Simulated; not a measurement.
# SO3H3, PBEsol: a self-consistent calculation at fixed positions

Program: an electronic-structure code (development build), plane waves with its own PAW datasets. The system is an isolated atom, molecule or cluster in a periodic box.

## Input

Lengths are in Å, energies in eV and positions fractional. Keys for the starting density, mixing and convergence are left out.

```yaml
crystal:
  lattice:
    - [11.947603, 0.0, 0.0]
    - [0.0, 11.947603, 0.0]
    - [0.0, 0.0, 11.947603]
  atoms:
    - { symbol: S, position: [0.5, 0.5, 0.5] }
    - { symbol: O, position: [0.631327953, 0.5, 0.553951731] }
    - { symbol: H, position: [0.635081381, 0.5, 0.635121831] }
    - { symbol: O, position: [0.434336023, 0.613733344, 0.553951731] }
    - { symbol: H, position: [0.43245931, 0.616983907, 0.635121831] }
    - { symbol: O, position: [0.434336023, 0.386266656, 0.553951731] }
    - { symbol: H, position: [0.43245931, 0.383016093, 0.635121831] }
kpoints:
  mp_grid: { grid: [1, 1, 1], shift: [0.0, 0.0, 0.0] }
magnetization:
  spin_polarized: false
scf:
  occupations: { method: gaussian, width: 0.0689 }
  lower_state_search: "off"
hamiltonian:
  pseudopotentials: { kind: paw }
  xc: pbesol
total_charge: 1
basis:
  ecutwfc: 420
```

## Result

- Free energy: -2605.7928 eV per cell, -372.2561 eV per atom (its zero depends on the PAW datasets)
- Energy extrapolated to zero smearing: -2605.7928 eV per cell
- Valence electrons: 26
- k-points at the start of the run: 1
- Spin: not polarised

Electrons near each atom are the smooth valence density's integral over a sphere (radii in Å: S 1.32, O 0.95, H 0.66). The spheres may overlap, only waves up to 11 Å⁻¹ are summed, and the values aren't ionic charges.

| Atom | Electrons |
|---|---|
| S 1 | 6.24 |
| O 2 | 5.81 |
| H 3 | 1.01 |
| O 4 | 5.81 |
| H 5 | 1.01 |
| O 6 | 5.81 |
| H 7 | 1.01 |

Long-wave Fourier components of the smooth valence density, as its integral over the cell times exp(-iG·r), in electrons:

| h k l | d, Å | Re | Im |
|---|---|---|---|
| 0 0 1 | 11.948 | -23.6 | 7.51 |
| 0 1 0 | 11.948 | -21.9 | 0.00 |
| 1 0 0 | 11.948 | -21.9 | -0.45 |
| 0 1 1 | 8.448 | 20.0 | -6.14 |
| 0 1 -1 | 8.448 | 20.0 | 6.14 |
| 1 0 1 | 8.448 | 20.1 | -5.74 |
| 1 0 -1 | 8.448 | 19.8 | 6.55 |
| 1 1 0 | 8.448 | 18.3 | -0.84 |
| 1 -1 0 | 8.448 | 18.3 | -0.84 |
| 1 1 1 | 6.898 | -16.4 | 5.69 |
| 1 1 -1 | 6.898 | -17.0 | -4.17 |
| 1 -1 1 | 6.898 | -16.4 | 5.69 |
| 1 -1 -1 | 6.898 | -17.0 | -4.17 |
| 0 0 2 | 5.974 | 17.5 | -12.6 |

This state isn't known to be the ground state.
